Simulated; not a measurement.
# Cl6K2Mn, a composed functional: a self-consistent calculation at fixed positions

Program: an electronic-structure code (development build), plane waves with its own PAW datasets. The cell is strained, with displaced atoms. It was generated, and needn't be a real material.

## Input

Lengths are in Å, energies in eV and positions fractional. Keys for the starting density, mixing and convergence are left out.

```yaml
crystal:
  lattice:
    - [0.09411, 4.863495, 4.927582]
    - [4.918809, -0.121619, 5.143311]
    - [4.768079, 4.928494, 0.029111]
  atoms:
    - { symbol: Cl, position: [0.758551, 0.234434, 0.235936] }
    - { symbol: Cl, position: [0.235274, 0.76014, 0.22126] }
    - { symbol: Cl, position: [0.203363, 0.811394, 0.738396] }
    - { symbol: Cl, position: [0.744231, 0.251495, 0.768109] }
    - { symbol: Cl, position: [0.241395, 0.229285, 0.781562] }
    - { symbol: Cl, position: [0.799707, 0.734498, 0.226476] }
    - { symbol: K, position: [0.269626, 0.254583, 0.241357] }
    - { symbol: K, position: [0.762733, 0.733304, 0.743702] }
    - { symbol: Mn, position: [0.992429, 0.015415, 0.987092] }
kpoints:
  mp_grid: { grid: [3, 3, 3], shift: [0.0, 0.0, 0.0] }
magnetization:
  spin_polarized: false
scf:
  occupations: { method: fermi_dirac }
  lower_state_search: "off"
hamiltonian:
  pseudopotentials: { kind: paw }
  xc: { exchange: rpw86, correlation: pbe }
basis:
  ecutwfc: 420
```

## Result

- Free energy: -13615.5787 eV per cell, -1512.8421 eV per atom (its zero depends on the PAW datasets)
- Energy extrapolated to zero smearing: -13615.3878 eV per cell
- Valence electrons: 75
- k-points at the start of the run: 14
- Spin: not polarised

Electrons near each atom are the smooth valence density's integral over a sphere (radii in Å: Cl 1.28, K 1.40, Mn 1.40). The spheres may overlap, only waves up to 11 Å⁻¹ are summed, and the values aren't ionic charges.

| Atom | Electrons |
|---|---|
| Cl 1 | 6.20 |
| Cl 2 | 6.18 |
| Cl 3 | 6.23 |
| Cl 4 | 6.19 |
| Cl 5 | 6.18 |
| Cl 6 | 6.17 |
| K 7 | 7.79 |
| K 8 | 7.79 |
| Mn 9 | 14.68 |

Long-wave Fourier components of the smooth valence density, as the integral over the cell of the density times exp(-iG·r), in electrons:

| h k l | d, Å | Re | Im |
|---|---|---|---|
| 0 1 0 | 5.869 | 15.5 | -1.68 |
| 1 1 1 | 5.684 | 17.2 | 0.54 |
| 0 0 1 | 5.632 | 17.0 | 1.02 |
| 1 0 0 | 5.540 | 17.1 | 0.65 |
| 1 1 0 | 5.013 | 10.1 | 0.45 |
| 1 0 1 | 4.954 | 9.40 | 1.79 |
| 0 1 1 | 4.792 | 9.93 | 0.21 |
| 0 1 -1 | 3.591 | 13.7 | -4.57 |
| 1 2 1 | 3.553 | 14.3 | -0.21 |
| 1 -1 0 | 3.462 | 14.4 | -4.79 |
| 2 1 1 | 3.461 | 14.0 | 1.34 |
| 1 1 2 | 3.427 | 14.2 | -0.82 |
| 1 0 -1 | 3.381 | 14.3 | -1.30 |
| 1 2 0 | 3.085 | 12.8 | -2.14 |

This state isn't known to be the ground state. Spin polarisation was switched off, and a magnetic state may lie much lower.
